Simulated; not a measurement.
# Cu2Cr4Se8, PBE: a self-consistent calculation at fixed positions

Program: an electronic-structure code (development build), plane waves with its own PAW datasets. The cell is a known structure type with other elements put in, then strained and with its atoms displaced. It was generated, and needn't be a real material.

## Input

Lengths are in Å, energies in eV and positions fractional. Keys for the starting density, mixing and convergence are left out.

```yaml
crystal:
  lattice:
    - [0.010419, 5.187206, 5.194128]
    - [5.206458, 0.006164, 5.198383]
    - [5.209803, 5.194806, 0.002819]
  atoms:
    - { symbol: Cu, position: [0.985094, 0.039985, 0.964574] }
    - { symbol: Cu, position: [0.231067, 0.293048, 0.263347] }
    - { symbol: Cr, position: [0.633876, 0.604026, 0.615418] }
    - { symbol: Cr, position: [0.119312, 0.611147, 0.672897] }
    - { symbol: Cr, position: [0.633987, 0.639381, 0.095639] }
    - { symbol: Cr, position: [0.607738, 0.139347, 0.654861] }
    - { symbol: Se, position: [0.428971, 0.39434, 0.341828] }
    - { symbol: Se, position: [0.394929, 0.898501, 0.857205] }
    - { symbol: Se, position: [0.381877, 0.387575, 0.829541] }
    - { symbol: Se, position: [0.886403, 0.401782, 0.867082] }
    - { symbol: Se, position: [0.852469, 0.363857, 0.38687] }
    - { symbol: Se, position: [0.843971, 0.857661, 0.855537] }
    - { symbol: Se, position: [0.437236, 0.830822, 0.374602] }
    - { symbol: Se, position: [0.827258, 0.889592, 0.405246] }
kpoints:
  mp_grid: { grid: [3, 3, 3], shift: [0.5, 0.5, 0.0] }
magnetization:
  spin_polarized: false
scf:
  occupations: { method: fermi_dirac }
  lower_state_search: "off"
hamiltonian:
  pseudopotentials: { kind: paw }
  xc: pbe
basis:
  ecutwfc: 420
```

## Result

- Free energy: -70514.2804 eV per cell, -5036.7343 eV per atom (its zero depends on the PAW datasets)
- Energy extrapolated to zero smearing: -70513.9494 eV per cell
- Valence electrons: 222
- k-points at the start of the run: 14
- Spin: not polarised

Electrons near each atom are the smooth valence density's integral over a sphere (radii in Å: Cu 1.40, Cr 1.40, Se 1.40). The spheres may overlap, only waves up to 11 Å⁻¹ are summed, and the values aren't ionic charges.

| Atom | Electrons |
|---|---|
| Cu 1 | 18.56 |
| Cu 2 | 18.48 |
| Cr 3 | 13.49 |
| Cr 4 | 13.59 |
| Cr 5 | 13.74 |
| Cr 6 | 13.82 |
| Se 7 | 15.09 |
| Se 8 | 15.12 |
| Se 9 | 15.42 |
| Se 10 | 15.33 |
| Se 11 | 15.17 |
| Se 12 | 15.43 |
| Se 13 | 15.09 |
| Se 14 | 14.95 |

Long-wave Fourier components of the smooth valence density, as its integral over the cell times exp(-iG·r), in electrons:

| h k l | d, Å | Re | Im |
|---|---|---|---|
| 1 1 1 | 6.006 | -11.0 | -7.85 |
| 0 0 1 | 6.002 | -2.62 | 14.9 |
| 0 1 0 | 5.997 | -11.8 | -1.59 |
| 1 0 0 | 5.990 | -11.5 | 17.3 |
| 0 1 1 | 5.203 | 0.35 | 6.53 |
| 1 1 0 | 5.195 | -7.41 | -1.20 |
| 1 0 1 | 5.188 | 8.48 | 2.89 |
| 1 2 1 | 3.679 | 32.4 | -12.8 |
| 1 1 2 | 3.679 | 31.5 | -25.4 |
| 1 0 -1 | 3.674 | 31.1 | -11.1 |
| 0 1 -1 | 3.671 | 29.4 | -6.56 |
| 2 1 1 | 3.670 | 33.9 | -3.52 |
| 1 -1 0 | 3.669 | 30.8 | 16.9 |
| 1 2 2 | 3.140 | 23.9 | -20.7 |

This state isn't known to be the ground state.
